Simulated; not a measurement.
# As2, r2SCAN: a self-consistent calculation at fixed positions

Program: an electronic-structure code (development build), plane waves with its own PAW datasets. The system is an isolated atom, molecule or cluster in a periodic box.

## Input

Lengths are in Å, energies in eV and positions fractional. Keys for the starting density, mixing and convergence are left out.

```yaml
crystal:
  lattice:
    - [11.12646, 0.0, 0.0]
    - [0.0, 9.82325, 0.0]
    - [0.0, 0.0, 13.64493]
  atoms:
    - { symbol: As, position: [0.486126, 0.551231, 0.338254] }
    - { symbol: As, position: [0.639479, 0.524455, 0.531501] }
kpoints:
  mp_grid: { grid: [1, 1, 1], shift: [0.0, 0.0, 0.0] }
magnetization:
  spin_polarized: false
scf:
  occupations: { method: cold, width: 0.0919 }
  lower_state_search: "off"
hamiltonian:
  pseudopotentials: { kind: paw }
  xc: r2scan
basis:
  ecutwfc: 500
```

## Result

- Free energy: -9722.7338 eV per cell, -4861.3669 eV per atom (its zero depends on the PAW datasets)
- Energy extrapolated to zero smearing: -9722.7338 eV per cell
- Valence electrons: 30
- k-points at the start of the run: 1
- Spin: not polarised

Electrons near each atom are the smooth valence density's integral over a sphere (radii in Å: As 1.40). The spheres may overlap, only waves up to 11 Å⁻¹ are summed, and the values aren't ionic charges.

| Atom | Electrons |
|---|---|
| As 1 | 13.40 |
| As 2 | 13.40 |

Long-wave Fourier components of the smooth valence density, as its integral over the cell times exp(-iG·r), in electrons:

| h k l | d, Å | Re | Im |
|---|---|---|---|
| 0 0 1 | 13.645 | -22.1 | -9.58 |
| 1 0 0 | 11.127 | -23.7 | 9.85 |
| 0 1 0 | 9.823 | -27.7 | 6.71 |
| 1 0 1 | 8.623 | 13.2 | 0.19 |
| 1 0 -1 | 8.623 | 19.4 | -20.1 |
| 0 1 1 | 7.972 | 23.8 | 4.13 |
| 0 1 -1 | 7.972 | 17.2 | -13.0 |
| 1 1 0 | 7.364 | 20.5 | -15.0 |
| 1 -1 0 | 7.364 | 23.0 | -3.64 |
| 0 0 2 | 6.822 | 6.62 | 7.07 |
| 1 1 1 | 6.480 | -14.2 | 3.22 |
| 1 1 -1 | 6.480 | -13.3 | 22.7 |
| 1 -1 1 | 6.480 | -10.3 | -2.65 |
| 1 -1 -1 | 6.480 | -22.7 | 14.4 |

This state isn't known to be the ground state.
